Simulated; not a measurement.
# Si4Cl2Ir4, PBE: a self-consistent calculation at fixed positions

Program: an electronic-structure code (development build), plane waves with its own PAW datasets. The cell is a crystal's, with a point defect. It was generated, and needn't be a real material.

## Input

Lengths are in Å, energies in eV and positions fractional. Keys for the starting density, mixing and convergence are left out.

```yaml
crystal:
  lattice:
    - [-2.242364, 2.03554, 4.976051]
    - [4.210263, -0.06086, -0.089274]
    - [2.120644, 6.590357, -5.229095]
  atoms:
    - { symbol: Si, position: [0.091107, 0.396355, 0.29577] }
    - { symbol: Si, position: [0.54524, 0.389617, 0.803404] }
    - { symbol: Si, position: [0.399914, 0.608928, 0.17539] }
    - { symbol: Si, position: [0.869635, 0.633973, 0.664676] }
    - { symbol: Cl, position: [0.139318, 0.229621, 0.626287] }
    - { symbol: Ir, position: [0.643983, 0.284279, 0.108549] }
    - { symbol: Ir, position: [0.355694, 0.713183, 0.868935] }
    - { symbol: Ir, position: [0.875818, 0.746586, 0.377643] }
    - { symbol: Cl, position: [0.000497, 0.979485, 0.997628] }
    - { symbol: Ir, position: [0.499261, 0.003852, 0.500263] }
kpoints:
  mp_grid: { grid: [4, 5, 3], shift: [0.5, 0.5, 0.5] }
magnetization:
  spin_polarized: false
scf:
  occupations: { method: fermi_dirac }
  lower_state_search: "off"
hamiltonian:
  pseudopotentials: { kind: paw }
  xc: pbe
basis:
  ecutwfc: 420
```

## Result

- Free energy: -52438.7855 eV per cell, -5243.8786 eV per atom (its zero depends on the PAW datasets)
- Energy extrapolated to zero smearing: -52438.6702 eV per cell
- Valence electrons: 98
- k-points at the start of the run: 30
- Spin: not polarised

Electrons near each atom are the smooth valence density's integral over a sphere (radii in Å: Si 1.40, Cl 1.28, Ir 1.40). The spheres may overlap, only waves up to 11 Å⁻¹ are summed, and the values aren't ionic charges.

| Atom | Electrons |
|---|---|
| Si 1 | 3.51 |
| Si 2 | 3.72 |
| Si 3 | 3.49 |
| Si 4 | 3.36 |
| Cl 5 | 6.29 |
| Ir 6 | 15.83 |
| Ir 7 | 15.89 |
| Ir 8 | 15.82 |
| Cl 9 | 6.11 |
| Ir 10 | 15.48 |

Long-wave Fourier components of the smooth valence density, as its integral over the cell times exp(-iG·r), in electrons:

| h k l | d, Å | Re | Im |
|---|---|---|---|
| 0 0 1 | 8.086 | -2.21 | -4.87 |
| 1 0 0 | 5.114 | -13.0 | 5.33 |
| 1 0 -1 | 4.984 | -25.4 | 2.20 |
| 0 0 2 | 4.043 | 14.1 | 7.22 |
| 1 -1 -1 | 3.938 | 12.3 | 6.87 |
| 1 0 1 | 3.868 | 13.3 | -8.95 |
| 0 1 0 | 3.816 | 6.32 | 8.14 |
| 1 -1 0 | 3.766 | -9.71 | -6.93 |
| 1 0 -2 | 3.705 | -14.9 | -2.23 |
| 0 1 1 | 3.628 | -15.8 | -5.45 |
| 1 -1 -2 | 3.350 | -1.27 | -8.17 |
| 0 1 -1 | 3.297 | -6.37 | -6.02 |
| 1 -1 1 | 3.056 | -15.8 | 1.05 |
| 0 1 2 | 2.964 | -15.3 | -2.26 |

This state isn't known to be the ground state.
